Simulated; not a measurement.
# La2Nb2O8, a composed functional: a self-consistent calculation at fixed positions

Program: an electronic-structure code (development build), plane waves with its own PAW datasets. The cell is a known structure type with other elements put in, at an estimated volume. It was generated, and needn't be a real material.

## Input

Lengths are in Å, energies in eV and positions fractional. Keys for the starting density, mixing and convergence are left out.

```yaml
crystal:
  lattice:
    - [3.898529, 0.0, 0.0]
    - [1.949264, -7.264188, 0.0]
    - [0.0, 0.0, -5.595555]
  atoms:
    - { symbol: La, position: [0.16938, 0.66124, 0.8223] }
    - { symbol: La, position: [0.83062, 0.33876, 0.3223] }
    - { symbol: Nb, position: [0.41465, 0.1707, 0.7843] }
    - { symbol: Nb, position: [0.58535, 0.8293, 0.2843] }
    - { symbol: O, position: [0.30308, 0.39384, 0.5767] }
    - { symbol: O, position: [0.69692, 0.60616, 0.0767] }
    - { symbol: O, position: [0.3365, 0.327, 0.0482] }
    - { symbol: O, position: [0.6635, 0.673, 0.5482] }
    - { symbol: O, position: [0.46984, 0.06032, 0.4419] }
    - { symbol: O, position: [0.53016, 0.93968, 0.9419] }
    - { symbol: O, position: [0.91465, 0.1707, 0.75] }
    - { symbol: O, position: [0.08535, 0.8293, 0.25] }
kpoints:
  mp_grid: { grid: [5, 3, 3], shift: [0.0, 0.0, 0.0] }
magnetization:
  spin_polarized: false
scf:
  occupations: { method: fermi_dirac }
  lower_state_search: "off"
hamiltonian:
  pseudopotentials: { kind: paw }
  xc: { exchange: { slater: 0.3, rpw86: 0.7 }, correlation: pbe }
basis:
  ecutwfc: 420
```

## Result

- Free energy: -26045.1014 eV per cell, -2170.4251 eV per atom (its zero depends on the PAW datasets)
- Energy extrapolated to zero smearing: -26045.1014 eV per cell
- Valence electrons: 96
- k-points at the start of the run: 16
- Spin: not polarised

Electrons near each atom are the smooth valence density's integral over a sphere (radii in Å: La 1.40, Nb 1.40, O 0.95). The spheres may overlap, only waves up to 11 Å⁻¹ are summed, and the values aren't ionic charges.

| Atom | Electrons |
|---|---|
| La 1 | 8.20 |
| La 2 | 8.20 |
| Nb 3 | 12.38 |
| Nb 4 | 12.38 |
| O 5 | 5.77 |
| O 6 | 5.77 |
| O 7 | 5.77 |
| O 8 | 5.77 |
| O 9 | 5.77 |
| O 10 | 5.77 |
| O 11 | 5.78 |
| O 12 | 5.78 |

Long-wave Fourier components of the smooth valence density, as the integral over the cell of the density times exp(-iG·r), in electrons:

| h k l | d, Å | Re | Im |
|---|---|---|---|
| 0 1 0 | 7.264 | 3.06 | 0.00 |
| 0 1 1 | 4.433 | 13.9 | 2.04 |
| 0 1 -1 | 4.433 | -13.9 | 2.04 |
| 1 0 0 | 3.765 | -18.5 | 0.00 |
| 1 1 0 | 3.765 | -18.5 | 0.00 |
| 0 2 0 | 3.632 | -14.7 | 0.00 |
| 1 0 1 | 3.124 | 9.98 | -2.96 |
| 1 0 -1 | 3.124 | -9.98 | -2.96 |
| 1 1 1 | 3.124 | -9.98 | 2.96 |
| 1 1 -1 | 3.124 | 9.98 | 2.96 |
| 0 2 1 | 3.047 | 21.3 | -0.54 |
| 0 2 -1 | 3.047 | -21.3 | -0.54 |
| 1 2 0 | 3.037 | 1.13 | 0.00 |
| 1 -1 0 | 3.037 | 1.13 | 0.00 |

This state isn't known to be the ground state.
